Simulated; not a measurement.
# S6Sr2Ag2Er2, PBE: a self-consistent calculation at fixed positions

Program: an electronic-structure code (development build), plane waves with its own PAW datasets. The cell is a known structure type with other elements put in, at an estimated volume. It was generated, and needn't be a real material.

## Input

Lengths are in Å, energies in eV and positions fractional. Keys for the starting density, mixing and convergence are left out.

```yaml
crystal:
  lattice:
    - [0.0, 3.985042, 0.0]
    - [8.607452, -1.992521, 0.0]
    - [1.933321, 0.0, -8.223402]
  atoms:
    - { symbol: S, position: [0.5, 0.0, 0.5] }
    - { symbol: S, position: [0.6764, 0.3528, 0.6986] }
    - { symbol: S, position: [0.3236, 0.6472, 0.3014] }
    - { symbol: S, position: [0.0, 0.0, 0.0] }
    - { symbol: S, position: [0.3263, 0.6526, 0.8683] }
    - { symbol: S, position: [0.6737, 0.3474, 0.1317] }
    - { symbol: Sr, position: [0.136, 0.272, 0.4315] }
    - { symbol: Sr, position: [0.864, 0.728, 0.5685] }
    - { symbol: Ag, position: [0.5138, 0.0276, 0.7911] }
    - { symbol: Ag, position: [0.4862, 0.9724, 0.2089] }
    - { symbol: Er, position: [0.1638, 0.3276, 0.9195] }
    - { symbol: Er, position: [0.8362, 0.6724, 0.0805] }
kpoints:
  mp_grid: { grid: [5, 2, 3], shift: [0.0, 0.5, 0.0] }
magnetization:
  spin_polarized: false
scf:
  occupations: { method: fermi_dirac }
  lower_state_search: "off"
hamiltonian:
  pseudopotentials: { kind: paw }
  xc: pbe
total_charge: -2
basis:
  ecutwfc: 420
```

## Result

- Free energy: -51852.9324 eV per cell, -4321.0777 eV per atom (its zero depends on the PAW datasets)
- Energy extrapolated to zero smearing: -51852.3693 eV per cell
- Valence electrons: 140
- k-points at the start of the run: 15
- Spin: not polarised

Electrons near each atom are the smooth valence density's integral over a sphere (radii in Å: S 1.32, Sr 1.40, Ag 1.40, Er 1.40). The spheres may overlap, only waves up to 11 Å⁻¹ are summed, and the values aren't ionic charges.

| Atom | Electrons |
|---|---|
| S 1 | 5.45 |
| S 2 | 5.44 |
| S 3 | 5.44 |
| S 4 | 5.47 |
| S 5 | 5.47 |
| S 6 | 5.47 |
| Sr 7 | 8.05 |
| Sr 8 | 8.05 |
| Ag 9 | 18.07 |
| Ag 10 | 18.07 |
| Er 11 | 20.18 |
| Er 12 | 20.18 |

Long-wave Fourier components of the smooth valence density, as its integral over the cell times exp(-iG·r), in electrons:

| h k l | d, Å | Re | Im |
|---|---|---|---|
| 0 1 0 | 8.379 | 11.6 | 0.00 |
| 0 0 1 | 8.223 | 33.1 | 0.00 |
| 0 1 1 | 6.683 | 10.0 | 0.00 |
| 0 1 -1 | 5.295 | -24.2 | 0.00 |
| 0 2 0 | 4.189 | 0.08 | 0.00 |
| 0 2 1 | 4.135 | -4.15 | 0.00 |
| 0 0 2 | 4.112 | 1.03 | 0.00 |
| 0 1 2 | 4.079 | 3.96 | 0.00 |
| 1 0 0 | 3.877 | -11.2 | 0.00 |
| 1 -1 0 | 3.877 | -11.2 | 0.00 |
| 1 0 1 | 3.581 | 12.7 | 0.00 |
| 1 -1 -1 | 3.581 | 12.7 | 0.00 |
| 1 0 -1 | 3.437 | 0.16 | 0.00 |
| 1 -1 1 | 3.437 | 0.16 | 0.00 |

This state isn't known to be the ground state.
